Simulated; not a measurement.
# GeH4, r2SCAN: a self-consistent calculation at fixed positions

Program: an electronic-structure code (development build), plane waves with its own PAW datasets. The system is an isolated atom, molecule or cluster in a periodic box.

## Input

Lengths are in Å, energies in eV and positions fractional. Keys for the starting density, mixing and convergence are left out.

```yaml
crystal:
  lattice:
    - [10.540373, 0.0, 0.0]
    - [0.0, 10.61856, 0.0]
    - [0.0, 0.0, 10.751502]
  atoms:
    - { symbol: Ge, position: [0.500562993, 0.508983455, 0.509371482] }
    - { symbol: H, position: [0.442621909, 0.497351869, 0.386106866] }
    - { symbol: H, position: [0.606159192, 0.609059135, 0.51526017] }
    - { symbol: H, position: [0.393840808, 0.554304619, 0.613893134] }
    - { symbol: H, position: [0.547792289, 0.390940865, 0.55832894] }
kpoints:
  mp_grid: { grid: [1, 1, 1], shift: [0.0, 0.0, 0.0] }
magnetization:
  spin_polarized: false
scf:
  occupations: { method: fermi_dirac }
  lower_state_search: "off"
hamiltonian:
  pseudopotentials: { kind: paw }
  xc: r2scan
basis:
  ecutwfc: 500
```

## Result

- Free energy: -4365.8885 eV per cell, -873.1777 eV per atom (its zero depends on the PAW datasets)
- Energy extrapolated to zero smearing: -4365.8885 eV per cell
- Valence electrons: 18
- k-points at the start of the run: 1
- Spin: not polarised

Electrons near each atom are the smooth valence density's integral over a sphere (radii in Å: Ge 1.40, H 0.66). The spheres may overlap, only waves up to 11 Å⁻¹ are summed, and the values aren't ionic charges.

| Atom | Electrons |
|---|---|
| Ge 1 | 13.62 |
| H 2 | 0.73 |
| H 3 | 0.69 |
| H 4 | 0.63 |
| H 5 | 0.75 |

Long-wave Fourier components of the smooth valence density, as its integral over the cell times exp(-iG·r), in electrons:

| h k l | d, Å | Re | Im |
|---|---|---|---|
| 0 0 1 | 10.752 | -16.8 | 1.28 |
| 0 1 0 | 10.619 | -16.8 | 1.09 |
| 1 0 0 | 10.540 | -16.8 | -0.03 |
| 0 1 1 | 7.555 | 15.6 | -2.10 |
| 0 1 -1 | 7.555 | 15.8 | 0.08 |
| 1 0 1 | 7.527 | 15.8 | -1.29 |
| 1 0 -1 | 7.527 | 15.7 | 0.91 |
| 1 1 0 | 7.481 | 15.8 | -0.69 |
| 1 -1 0 | 7.481 | 15.8 | 1.06 |
| 1 1 1 | 6.141 | -14.7 | 1.94 |
| 1 1 -1 | 6.141 | -14.8 | -0.26 |
| 1 -1 1 | 6.141 | -15.0 | -0.03 |
| 1 -1 -1 | 6.141 | -14.8 | -1.58 |
| 0 0 2 | 5.376 | 13.9 | -2.25 |

This state isn't known to be the ground state.
